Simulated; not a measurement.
# Rh2BaB2Si6Tb3, PBE: a self-consistent calculation at fixed positions

Program: an electronic-structure code (development build), plane waves with its own PAW datasets. The cell is a stack of two films. It was generated, and needn't be a real material.

## Input

Lengths are in Å, energies in eV and positions fractional. Keys for the starting density, mixing and convergence are left out.

```yaml
crystal:
  lattice:
    - [3.954716, -0.035315, 0.034511]
    - [0.036676, -4.051512, 0.014749]
    - [0.148904, -0.061276, 16.992633]
  atoms:
    - { symbol: Rh, position: [0.002983, 0.210049, 0.107903] }
    - { symbol: Rh, position: [0.487991, 0.687306, 0.100562] }
    - { symbol: Ba, position: [0.988886, 0.712355, 0.269529] }
    - { symbol: B, position: [0.485494, 0.200504, 0.150407] }
    - { symbol: B, position: [0.003008, 0.722225, 0.066638] }
    - { symbol: Si, position: [0.558752, 0.105061, 0.462387] }
    - { symbol: Si, position: [0.078279, 0.161573, 0.672032] }
    - { symbol: Si, position: [0.552913, 0.152394, 0.873582] }
    - { symbol: Si, position: [0.10394, 0.122291, 0.397369] }
    - { symbol: Si, position: [0.577576, 0.145011, 0.594404] }
    - { symbol: Si, position: [0.044759, 0.134255, 0.806678] }
    - { symbol: Tb, position: [0.088891, 0.618793, 0.530487] }
    - { symbol: Tb, position: [0.587155, 0.631066, 0.734701] }
    - { symbol: Tb, position: [0.091763, 0.628266, 0.936016] }
kpoints:
  mp_grid: { grid: [5, 5, 1], shift: [0.0, 0.5, 0.0] }
magnetization:
  spin_polarized: false
scf:
  occupations: { method: fermi_dirac }
  lower_state_search: "off"
hamiltonian:
  pseudopotentials: { kind: paw }
  xc: pbe
basis:
  ecutwfc: 420
```

## Result

- Free energy: -52703.2764 eV per cell, -3764.5197 eV per atom (its zero depends on the PAW datasets)
- Energy extrapolated to zero smearing: -52702.0889 eV per cell
- Valence electrons: 131
- k-points at the start of the run: 13
- Spin: not polarised

Electrons near each atom are the smooth valence density's integral over a sphere (radii in Å: Rh 1.40, Ba 1.40, B 1.15, Si 1.40, Tb 1.40). The spheres may overlap, only waves up to 11 Å⁻¹ are summed, and the values aren't ionic charges.

| Atom | Electrons |
|---|---|
| Rh 1 | 16.59 |
| Rh 2 | 16.60 |
| Ba 3 | 7.44 |
| B 4 | 2.87 |
| B 5 | 3.19 |
| Si 6 | 3.72 |
| Si 7 | 3.64 |
| Si 8 | 3.58 |
| Si 9 | 3.63 |
| Si 10 | 3.66 |
| Si 11 | 3.75 |
| Tb 12 | 16.96 |
| Tb 13 | 16.95 |
| Tb 14 | 16.99 |

Long-wave Fourier components of the smooth valence density, as its integral over the cell times exp(-iG·r), in electrons:

| h k l | d, Å | Re | Im |
|---|---|---|---|
| 0 0 1 | 16.990 | 19.0 | 4.61 |
| 0 0 2 | 8.495 | 13.0 | -26.1 |
| 0 0 3 | 5.663 | -15.9 | -16.8 |
| 0 0 4 | 4.248 | -1.56 | -5.61 |
| 0 1 0 | 4.051 | -24.6 | 25.6 |
| 1 0 0 | 3.954 | 16.6 | -9.26 |
| 0 1 1 | 3.947 | -10.9 | -9.52 |
| 0 1 -1 | 3.934 | 6.82 | 12.6 |
| 1 0 1 | 3.866 | -3.23 | -10.6 |
| 1 0 -1 | 3.836 | 3.97 | 7.99 |
| 0 1 2 | 3.667 | -8.54 | 5.35 |
| 0 1 -2 | 3.647 | -3.69 | 2.18 |
| 1 0 2 | 3.609 | 24.7 | -10.2 |
| 1 0 -2 | 3.561 | 18.4 | -24.6 |

This state isn't known to be the ground state.
